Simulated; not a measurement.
# Bi2Br2Te4Al2PtLi, PBEsol: a self-consistent calculation at fixed positions

Program: an electronic-structure code (development build), plane waves with its own PAW datasets. The cell is a stack of two films. It was generated, and needn't be a real material.

## Input

Lengths are in Å, energies in eV and positions fractional. Keys for the starting density, mixing and convergence are left out.

```yaml
crystal:
  lattice:
    - [4.340127, 0.067024, -0.004519]
    - [-2.112019, 3.638526, 0.112954]
    - [-0.021131, 0.597643, 20.482043]
  atoms:
    - { symbol: Bi, position: [0.131682, 0.870392, 0.042091] }
    - { symbol: Bi, position: [0.803087, 0.228288, 0.449069] }
    - { symbol: Br, position: [0.439098, 0.537483, 0.247337] }
    - { symbol: Br, position: [0.126053, 0.870121, 0.651339] }
    - { symbol: Te, position: [0.815187, 0.229465, 0.132648] }
    - { symbol: Te, position: [0.477415, 0.522923, 0.538463] }
    - { symbol: Te, position: [0.144092, 0.870014, 0.360115] }
    - { symbol: Te, position: [0.803037, 0.217336, 0.762568] }
    - { symbol: Al, position: [0.409683, 0.500283, 0.845709] }
    - { symbol: Al, position: [0.068336, 0.805021, 0.929054] }
    - { symbol: Pt, position: [0.708735, 0.153786, 0.892592] }
    - { symbol: Li, position: [0.40355, 0.49608, 0.972398] }
kpoints:
  mp_grid: { grid: [5, 5, 1], shift: [0.5, 0.5, 0.5] }
magnetization:
  spin_polarized: false
scf:
  occupations: { method: fermi_dirac }
  lower_state_search: "off"
hamiltonian:
  pseudopotentials: { kind: paw }
  xc: pbesol
basis:
  ecutwfc: 420
```

## Result

- Free energy: -71200.1626 eV per cell, -5933.3469 eV per atom (its zero depends on the PAW datasets)
- Energy extrapolated to zero smearing: -71200.0203 eV per cell
- Valence electrons: 135
- k-points at the start of the run: 13
- Spin: not polarised

Electrons near each atom are the smooth valence density's integral over a sphere (radii in Å: Bi 1.40, Br 1.40, Te 1.40, Al 1.40, Pt 1.40, Li 1.40). The spheres may overlap, only waves up to 11 Å⁻¹ are summed, and the values aren't ionic charges.

| Atom | Electrons |
|---|---|
| Bi 1 | 13.01 |
| Bi 2 | 12.77 |
| Br 3 | 5.90 |
| Br 4 | 5.91 |
| Te 5 | 13.90 |
| Te 6 | 13.97 |
| Te 7 | 13.99 |
| Te 8 | 13.97 |
| Al 9 | 2.06 |
| Al 10 | 2.53 |
| Pt 11 | 17.18 |
| Li 12 | 3.04 |

Long-wave Fourier components of the smooth valence density, as its integral over the cell times exp(-iG·r), in electrons:

| h k l | d, Å | Re | Im |
|---|---|---|---|
| 0 0 1 | 20.455 | 3.85 | 1.16 |
| 0 0 2 | 10.227 | 16.0 | 12.2 |
| 0 0 3 | 6.818 | -12.1 | -13.2 |
| 0 0 4 | 5.114 | -8.21 | -3.81 |
| 0 0 5 | 4.091 | -11.5 | 12.1 |
| 1 0 0 | 3.786 | 7.79 | 18.4 |
| 1 0 1 | 3.741 | -7.15 | 1.74 |
| 1 0 -1 | 3.705 | 21.5 | 15.6 |
| 1 -1 0 | 3.683 | -25.6 | 1.60 |
| 0 1 0 | 3.666 | 11.6 | -20.3 |
| 0 1 1 | 3.646 | 25.6 | -8.02 |
| 1 -1 -1 | 3.646 | -6.82 | 6.63 |
| 1 -1 1 | 3.605 | -24.8 | -4.53 |
| 1 0 2 | 3.583 | -11.7 | -5.58 |

This state isn't known to be the ground state.
